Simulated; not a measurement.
# OsF6K, r2SCAN: a self-consistent calculation at fixed positions

Program: an electronic-structure code (development build), plane waves with its own PAW datasets. The cell is a slab in vacuum. It was generated, and needn't be a real material.

## Input

Lengths are in Å, energies in eV and positions fractional. Keys for the starting density, mixing and convergence are left out.

```yaml
crystal:
  lattice:
    - [5.206547, 0.0, 0.0]
    - [-0.69962, 4.940072, 0.0]
    - [0.0, 0.0, 21.33968961]
  atoms:
    - { symbol: Os, position: [0.970853, 0.965076, 0.43182952] }
    - { symbol: F, position: [0.682839, 0.740795, 0.43712354] }
    - { symbol: F, position: [0.9675, 0.500199, 0.60168118] }
    - { symbol: F, position: [0.663714, 0.930119, 0.5894798] }
    - { symbol: F, position: [0.283058, 0.233926, 0.39831882] }
    - { symbol: F, position: [0.845009, 0.182925, 0.46953103] }
    - { symbol: F, position: [0.153102, 0.808769, 0.48664077] }
    - { symbol: K, position: [0.428149, 0.367301, 0.53860459] }
kpoints:
  mp_grid: { grid: [4, 4, 1], shift: [0.0, 0.5, 0.0] }
magnetization:
  spin_polarized: false
scf:
  occupations: { method: fermi_dirac, width: 0.0171 }
  lower_state_search: "off"
hamiltonian:
  pseudopotentials: { kind: paw }
  xc: r2scan
efield:
  axis: 3
  dipole_correction: true
  amplitude: -0.274
basis:
  ecutwfc: 500
```

## Result

- Free energy: -17787.6878 eV per cell, -2223.4610 eV per atom (its zero depends on the PAW datasets)
- Energy extrapolated to zero smearing: -17787.6673 eV per cell
- Valence electrons: 67
- k-points at the start of the run: 8
- Spin: not polarised

Electrons near each atom are the smooth valence density's integral over a sphere (radii in Å: Os 1.40, F 0.96, K 1.40). The spheres may overlap, only waves up to 11 Å⁻¹ are summed, and the values aren't ionic charges.

| Atom | Electrons |
|---|---|
| Os 1 | 16.83 |
| F 2 | 6.83 |
| F 3 | 6.47 |
| F 4 | 6.49 |
| F 5 | 6.65 |
| F 6 | 7.08 |
| F 7 | 6.81 |
| K 8 | 7.78 |

Long-wave Fourier components of the smooth valence density, as its integral over the cell times exp(-iG·r), in electrons:

| h k l | d, Å | Re | Im |
|---|---|---|---|
| 0 0 1 | 21.340 | -60.2 | -5.07 |
| 0 0 2 | 10.670 | 42.0 | 9.52 |
| 0 0 3 | 7.113 | -18.8 | -12.8 |
| 0 0 4 | 5.335 | -2.22 | 14.6 |
| 1 0 0 | 5.155 | 12.3 | 5.69 |
| 1 0 1 | 5.011 | -14.1 | -8.81 |
| 1 0 -1 | 5.011 | -7.80 | -1.50 |
| 0 1 0 | 4.940 | 12.0 | 0.54 |
| 0 1 1 | 4.813 | -12.4 | -8.59 |
| 0 1 -1 | 4.813 | -9.98 | 6.81 |
| 1 0 2 | 4.642 | 11.5 | 11.0 |
| 1 0 -2 | 4.642 | 3.23 | -3.85 |
| 0 1 2 | 4.483 | 9.85 | 15.0 |
| 0 1 -2 | 4.483 | 7.70 | -11.7 |

This state isn't known to be the ground state.
